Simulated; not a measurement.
# Cs4F8O2Sb2, RPBE: a self-consistent calculation at fixed positions

Program: an electronic-structure code (development build), plane waves with its own PAW datasets. The cell is a known structure type with other elements put in, then strained and with its atoms displaced. It was generated, and needn't be a real material.

## Input

Lengths are in Å, energies in eV and positions fractional. Keys for the starting density, mixing and convergence are left out.

```yaml
crystal:
  lattice:
    - [6.500724, -0.064781, -0.044195]
    - [3.321192, -7.622457, -0.029556]
    - [0.047337, -0.007306, -7.065871]
  atoms:
    - { symbol: Cs, position: [0.557285, 0.879374, 0.786593] }
    - { symbol: Cs, position: [0.419713, 0.141436, 0.241739] }
    - { symbol: F, position: [0.109402, 0.210802, 0.981016] }
    - { symbol: F, position: [0.901814, 0.789045, 0.457658] }
    - { symbol: F, position: [0.31052, 0.799315, 0.061271] }
    - { symbol: F, position: [0.662794, 0.232609, 0.556301] }
    - { symbol: F, position: [0.882596, 0.791394, 0.072822] }
    - { symbol: F, position: [0.142147, 0.252404, 0.586097] }
    - { symbol: F, position: [0.695413, 0.190697, 0.971221] }
    - { symbol: F, position: [0.329676, 0.76052, 0.416557] }
    - { symbol: Cs, position: [0.22817, 0.508805, 0.733949] }
    - { symbol: Cs, position: [0.775853, 0.479502, 0.302153] }
    - { symbol: O, position: [0.756688, 0.44673, 0.757989] }
    - { symbol: O, position: [0.222846, 0.561236, 0.259501] }
    - { symbol: Sb, position: [0.892679, 0.19495, 0.750235] }
    - { symbol: Sb, position: [0.080954, 0.78146, 0.235767] }
kpoints:
  mp_grid: { grid: [3, 3, 3], shift: [0.0, 0.0, 0.0] }
magnetization:
  spin_polarized: false
scf:
  occupations: { method: gaussian, width: 0.0509 }
  lower_state_search: "off"
hamiltonian:
  pseudopotentials: { kind: paw }
  xc: rpbe
basis:
  ecutwfc: 420
```

## Result

- Free energy: -43334.1555 eV per cell, -2708.3847 eV per atom (its zero depends on the PAW datasets)
- Energy extrapolated to zero smearing: -43334.1463 eV per cell
- Valence electrons: 134
- k-points at the start of the run: 14
- Spin: not polarised

Electrons near each atom are the smooth valence density's integral over a sphere (radii in Å: Cs 1.40, F 0.96, O 0.95, Sb 1.40). The spheres may overlap, only waves up to 11 Å⁻¹ are summed, and the values aren't ionic charges.

| Atom | Electrons |
|---|---|
| Cs 1 | 6.72 |
| Cs 2 | 6.74 |
| F 3 | 6.70 |
| F 4 | 6.74 |
| F 5 | 6.72 |
| F 6 | 6.75 |
| F 7 | 6.88 |
| F 8 | 6.72 |
| F 9 | 6.73 |
| F 10 | 6.71 |
| Cs 11 | 6.72 |
| Cs 12 | 6.72 |
| O 13 | 5.62 |
| O 14 | 5.88 |
| Sb 15 | 13.49 |
| Sb 16 | 14.90 |

Long-wave Fourier components of the smooth valence density, as its integral over the cell times exp(-iG·r), in electrons:

| h k l | d, Å | Re | Im |
|---|---|---|---|
| 0 1 0 | 7.589 | 2.00 | -0.78 |
| 0 0 1 | 7.065 | 1.23 | -2.42 |
| 1 1 0 | 6.017 | 16.3 | 5.41 |
| 1 0 0 | 5.933 | 20.3 | -0.44 |
| 0 1 1 | 5.176 | 43.3 | 1.27 |
| 0 1 -1 | 5.167 | -25.9 | 0.05 |
| 1 1 1 | 4.611 | 20.6 | -2.59 |
| 1 0 1 | 4.570 | -18.4 | -1.70 |
| 1 1 -1 | 4.551 | -19.6 | -2.30 |
| 1 0 -1 | 4.518 | 20.8 | 1.56 |
| 1 2 0 | 4.030 | -21.6 | 3.05 |
| 1 -1 0 | 3.955 | -20.2 | 0.31 |
| 0 2 0 | 3.795 | -44.6 | -0.51 |
| 0 0 2 | 3.533 | -9.46 | -3.91 |

This state isn't known to be the ground state.
